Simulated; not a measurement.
# Tl2LaAl2, r2SCAN: a self-consistent calculation at fixed positions

Program: an electronic-structure code (development build), plane waves with its own PAW datasets. The cell is a known structure type with other elements put in, at an estimated volume. It was generated, and needn't be a real material.

## Input

Lengths are in Å, energies in eV and positions fractional. Keys for the starting density, mixing and convergence are left out.

```yaml
crystal:
  lattice:
    - [0.0, 4.368643, 0.0]
    - [4.368643, 0.0, 0.0]
    - [2.184321, 2.184321, -5.480394]
  atoms:
    - { symbol: Tl, position: [0.378, 0.378, 0.244] }
    - { symbol: Tl, position: [0.622, 0.622, 0.756] }
    - { symbol: La, position: [0.0, 0.0, 0.0] }
    - { symbol: Al, position: [0.75, 0.25, 0.5] }
    - { symbol: Al, position: [0.25, 0.75, 0.5] }
kpoints:
  mp_grid: { grid: [5, 5, 4], shift: [0.0, 0.0, 0.5] }
magnetization:
  spin_polarized: false
scf:
  occupations: { method: fermi_dirac, width: 0.027 }
  lower_state_search: "off"
hamiltonian:
  pseudopotentials: { kind: paw }
  xc: r2scan
basis:
  ecutwfc: 500
```

## Result

- Free energy: -30262.3815 eV per cell, -6052.4763 eV per atom (its zero depends on the PAW datasets)
- Energy extrapolated to zero smearing: -30262.3778 eV per cell
- Valence electrons: 43
- k-points at the start of the run: 30
- Spin: not polarised

Electrons near each atom are the smooth valence density's integral over a sphere (radii in Å: Tl 1.40, La 1.40, Al 1.40). The spheres may overlap, only waves up to 11 Å⁻¹ are summed, and the values aren't ionic charges.

| Atom | Electrons |
|---|---|
| Tl 1 | 11.80 |
| Tl 2 | 11.80 |
| La 3 | 8.24 |
| Al 4 | 2.30 |
| Al 5 | 2.30 |

Long-wave Fourier components of the smooth valence density, as its integral over the cell times exp(-iG·r), in electrons:

| h k l | d, Å | Re | Im |
|---|---|---|---|
| 0 0 1 | 5.480 | 4.87 | 0.00 |
| 1 0 1 | 4.058 | -6.97 | 0.00 |
| 0 1 0 | 4.058 | -6.97 | 0.00 |
| 0 1 1 | 4.058 | -6.97 | 0.00 |
| 1 0 0 | 4.058 | -6.97 | 0.00 |
| 1 1 1 | 3.089 | 17.3 | 0.00 |
| 1 -1 0 | 3.089 | 17.3 | 0.00 |
| 0 1 -1 | 2.803 | 12.0 | 0.00 |
| 0 1 2 | 2.803 | 12.0 | 0.00 |
| 1 0 2 | 2.803 | 12.0 | 0.00 |
| 1 0 -1 | 2.803 | 12.0 | 0.00 |
| 0 0 2 | 2.740 | -8.67 | 0.00 |
| 1 1 0 | 2.691 | 4.18 | 0.00 |
| 1 -1 1 | 2.691 | 4.16 | 0.00 |

This state isn't known to be the ground state.
